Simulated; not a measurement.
# Lu4, LDA: a self-consistent calculation at fixed positions

Program: an electronic-structure code (development build), plane waves with its own PAW datasets. The cell is a known structure type with other elements put in, then strained and with its atoms displaced. It was generated, and needn't be a real material.

## Input

Lengths are in Å, energies in eV and positions fractional. Keys for the starting density, mixing and convergence are left out.

```yaml
crystal:
  lattice:
    - [1.615089, 2.801766, -0.000185]
    - [-1.619796, 2.804484, 0.001392]
    - [-0.005105, 0.002257, 10.502711]
  atoms:
    - { symbol: Lu, position: [0.977057, 0.021956, 0.991843] }
    - { symbol: Lu, position: [0.012198, 0.974797, 0.492945] }
    - { symbol: Lu, position: [0.341328, 0.354183, 0.743503] }
    - { symbol: Lu, position: [0.671385, 0.678132, 0.263635] }
kpoints:
  mp_grid: { grid: [6, 6, 2], shift: [0.0, 0.0, 0.5] }
magnetization:
  spin_polarized: false
scf:
  occupations: { method: methfessel_paxton, width: 0.034 }
  lower_state_search: "off"
hamiltonian:
  pseudopotentials: { kind: paw }
  xc: lda
basis:
  ecutwfc: 420
```

## Result

- Free energy: -57971.7154 eV per cell, -14492.9288 eV per atom (its zero depends on the PAW datasets)
- Energy extrapolated to zero smearing: -57971.7153 eV per cell
- Valence electrons: 100
- k-points at the start of the run: 36
- Spin: not polarised

Electrons near each atom are the smooth valence density's integral over a sphere (radii in Å: Lu 1.40). The spheres may overlap, only waves up to 11 Å⁻¹ are summed, and the values aren't ionic charges.

| Atom | Electrons |
|---|---|
| Lu 1 | 23.08 |
| Lu 2 | 23.21 |
| Lu 3 | 23.12 |
| Lu 4 | 23.14 |

Long-wave Fourier components of the smooth valence density, as its integral over the cell times exp(-iG·r), in electrons:

| h k l | d, Å | Re | Im |
|---|---|---|---|
| 0 0 1 | 10.503 | -3.06 | 0.23 |
| 0 0 2 | 5.251 | 0.20 | 6.12 |
| 0 0 3 | 3.501 | 6.99 | -0.09 |
| 0 1 0 | 2.804 | 15.4 | 2.09 |
| 1 1 0 | 2.803 | 17.7 | 3.61 |
| 1 0 0 | 2.800 | 16.0 | 1.76 |
| 0 1 1 | 2.710 | 28.5 | -8.15 |
| 1 1 1 | 2.709 | -27.1 | 3.40 |
| 0 1 -1 | 2.708 | -26.4 | -2.81 |
| 1 1 -1 | 2.708 | 29.2 | -4.78 |
| 1 0 -1 | 2.706 | -26.6 | 3.87 |
| 1 0 1 | 2.705 | 28.3 | 1.84 |
| 0 0 4 | 2.626 | 61.4 | 3.26 |
| 0 1 2 | 2.474 | 42.1 | 1.33 |

This state isn't known to be the ground state.
